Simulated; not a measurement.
# Bi2Pd4Cd8Li2, PBE: a self-consistent calculation at fixed positions

Program: an electronic-structure code (development build), plane waves with its own PAW datasets. The cell is a known structure type with other elements put in, at an estimated volume. It was generated, and needn't be a real material.

## Input

Lengths are in Å, energies in eV and positions fractional. Keys for the starting density, mixing and convergence are left out.

```yaml
crystal:
  lattice:
    - [8.156258, 0.0, 0.0]
    - [0.0, 8.156258, 0.0]
    - [0.0, 0.0, 5.140606]
  atoms:
    - { symbol: Bi, position: [0.25, 0.25, 0.4956] }
    - { symbol: Bi, position: [0.75, 0.75, 0.5044] }
    - { symbol: Pd, position: [0.0, 0.0, 0.0] }
    - { symbol: Pd, position: [0.5, 0.0, 0.0] }
    - { symbol: Pd, position: [0.5, 0.5, 0.0] }
    - { symbol: Pd, position: [0.0, 0.5, 0.0] }
    - { symbol: Cd, position: [0.25, 0.9778, 0.235] }
    - { symbol: Cd, position: [0.5222, 0.25, 0.235] }
    - { symbol: Cd, position: [0.25, 0.5222, 0.235] }
    - { symbol: Cd, position: [0.9778, 0.25, 0.235] }
    - { symbol: Cd, position: [0.75, 0.0222, 0.765] }
    - { symbol: Cd, position: [0.0222, 0.75, 0.765] }
    - { symbol: Cd, position: [0.75, 0.4778, 0.765] }
    - { symbol: Cd, position: [0.4778, 0.75, 0.765] }
    - { symbol: Li, position: [0.75, 0.25, 0.5] }
    - { symbol: Li, position: [0.25, 0.75, 0.5] }
kpoints:
  mp_grid: { grid: [3, 3, 4], shift: [0.5, 0.5, 0.0] }
magnetization:
  spin_polarized: false
scf:
  occupations: { method: fermi_dirac }
  lower_state_search: "off"
hamiltonian:
  pseudopotentials: { kind: paw }
  xc: pbe
basis:
  ecutwfc: 420
```

## Result

- Free energy: -119113.2892 eV per cell, -7444.5806 eV per atom (its zero depends on the PAW datasets)
- Energy extrapolated to zero smearing: -119113.1615 eV per cell
- Valence electrons: 268
- k-points at the start of the run: 9
- Spin: not polarised

Electrons near each atom are the smooth valence density's integral over a sphere (radii in Å: Bi 1.40, Pd 1.40, Cd 1.40, Li 1.40). The spheres may overlap, only waves up to 11 Å⁻¹ are summed, and the values aren't ionic charges.

| Atom | Electrons |
|---|---|
| Bi 1 | 13.09 |
| Bi 2 | 13.09 |
| Pd 3 | 17.72 |
| Pd 4 | 17.72 |
| Pd 5 | 17.72 |
| Pd 6 | 17.72 |
| Cd 7 | 19.17 |
| Cd 8 | 19.17 |
| Cd 9 | 19.17 |
| Cd 10 | 19.17 |
| Cd 11 | 19.17 |
| Cd 12 | 19.17 |
| Cd 13 | 19.17 |
| Cd 14 | 19.17 |
| Li 15 | 3.34 |
| Li 16 | 3.34 |

Long-wave Fourier components of the smooth valence density, as its integral over the cell times exp(-iG·r), in electrons:

| h k l | d, Å | Re | Im |
|---|---|---|---|
| 1 1 0 | 5.767 | 0.08 | 0.00 |
| 1 -1 0 | 5.767 | -0.08 | 0.00 |
| 0 0 1 | 5.141 | 46.4 | 0.00 |
| 0 1 1 | 4.349 | -56.2 | 0.00 |
| 0 1 -1 | 4.349 | 56.2 | 0.00 |
| 1 0 1 | 4.349 | -56.2 | 0.00 |
| 1 0 -1 | 4.349 | 56.2 | 0.00 |
| 0 2 0 | 4.078 | 29.3 | 0.00 |
| 2 0 0 | 4.078 | 29.3 | 0.00 |
| 1 1 1 | 3.837 | 17.2 | 0.00 |
| 1 1 -1 | 3.837 | 17.2 | 0.00 |
| 1 -1 1 | 3.837 | -17.2 | 0.00 |
| 1 -1 -1 | 3.837 | -17.2 | 0.00 |
| 0 2 1 | 3.195 | 69.3 | 0.00 |

This state isn't known to be the ground state.
